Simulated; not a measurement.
# Sn2Ca6H4S4N4, r2SCAN: a self-consistent calculation at fixed positions

Program: an electronic-structure code (development build), plane waves with its own PAW datasets. The cell is a stack of two films. It was generated, and needn't be a real material.

## Input

Lengths are in Å, energies in eV and positions fractional. Keys for the starting density, mixing and convergence are left out.

```yaml
crystal:
  lattice:
    - [4.875533, 0.005922, -0.051122]
    - [0.008948, 7.364249, -0.112718]
    - [-0.127082, -0.185451, 11.946826]
  atoms:
    - { symbol: Sn, position: [0.152779, 0.269598, 0.189573] }
    - { symbol: Sn, position: [0.648292, 0.761739, 0.415271] }
    - { symbol: Ca, position: [0.128556, 0.508753, 0.538946] }
    - { symbol: Ca, position: [0.648264, 0.527976, 0.068213] }
    - { symbol: Ca, position: [0.175915, 0.979676, 0.491142] }
    - { symbol: Ca, position: [0.65758, 0.986474, 0.109828] }
    - { symbol: Ca, position: [0.625198, 0.294152, 0.361755] }
    - { symbol: Ca, position: [0.165139, 0.702479, 0.261367] }
    - { symbol: H, position: [0.372541, 0.767453, 0.102441] }
    - { symbol: H, position: [0.879973, 0.294231, 0.522357] }
    - { symbol: H, position: [0.404034, 0.275864, 0.515415] }
    - { symbol: H, position: [0.840102, 0.731476, 0.11318] }
    - { symbol: S, position: [0.485009, 0.649338, 0.848576] }
    - { symbol: S, position: [0.014271, 0.866255, 0.931988] }
    - { symbol: S, position: [0.691023, 0.271502, 0.767742] }
    - { symbol: S, position: [0.205732, 0.077007, 0.689043] }
    - { symbol: "N", position: [0.172676, 0.617848, 0.867869] }
    - { symbol: "N", position: [0.609683, 0.84174, 0.91105] }
    - { symbol: "N", position: [0.032021, 0.276506, 0.758797] }
    - { symbol: "N", position: [0.542202, 0.067239, 0.723981] }
kpoints:
  mp_grid: { grid: [4, 3, 2], shift: [0.5, 0.0, 0.5] }
magnetization:
  spin_polarized: false
scf:
  occupations: { method: fermi_dirac, width: 0.0315 }
  lower_state_search: "off"
hamiltonian:
  pseudopotentials: { kind: paw }
  xc: r2scan
basis:
  ecutwfc: 500
```

## Result

- Free energy: -28231.0822 eV per cell, -1411.5541 eV per atom (its zero depends on the PAW datasets)
- Energy extrapolated to zero smearing: -28231.0622 eV per cell
- Valence electrons: 136
- k-points at the start of the run: 12
- Spin: not polarised

Electrons near each atom are the smooth valence density's integral over a sphere (radii in Å: Sn 1.40, Ca 1.40, H 0.66, S 1.32, N 1.02). The spheres may overlap, only waves up to 11 Å⁻¹ are summed, and the values aren't ionic charges.

| Atom | Electrons |
|---|---|
| Sn 1 | 12.29 |
| Sn 2 | 12.38 |
| Ca 3 | 8.41 |
| Ca 4 | 8.49 |
| Ca 5 | 8.55 |
| Ca 6 | 8.45 |
| Ca 7 | 8.43 |
| Ca 8 | 8.46 |
| H 9 | 0.68 |
| H 10 | 0.67 |
| H 11 | 0.66 |
| H 12 | 0.74 |
| S 13 | 6.34 |
| S 14 | 5.09 |
| S 15 | 5.91 |
| S 16 | 5.80 |
| N 17 | 4.90 |
| N 18 | 4.81 |
| N 19 | 4.87 |
| N 20 | 4.96 |

Long-wave Fourier components of the smooth valence density, as its integral over the cell times exp(-iG·r), in electrons:

| h k l | d, Å | Re | Im |
|---|---|---|---|
| 0 0 1 | 11.941 | -2.73 | -11.6 |
| 0 1 0 | 7.362 | 0.97 | 4.97 |
| 0 1 -1 | 6.354 | -5.30 | -0.56 |
| 0 1 1 | 6.182 | 1.80 | 10.2 |
| 0 0 2 | 5.970 | -1.38 | 5.45 |
| 1 0 0 | 4.875 | -3.56 | -2.66 |
| 0 1 -2 | 4.708 | 19.8 | 25.0 |
| 0 1 2 | 4.569 | -20.0 | 18.1 |
| 1 0 -1 | 4.547 | -6.47 | 7.57 |
| 1 0 1 | 4.480 | -1.40 | 9.73 |
| 1 1 0 | 4.068 | -8.63 | -4.95 |
| 1 -1 0 | 4.061 | 0.54 | 9.77 |
| 0 0 3 | 3.980 | -20.4 | -14.4 |
| 1 1 -1 | 3.892 | -0.24 | -1.25 |

This state isn't known to be the ground state.
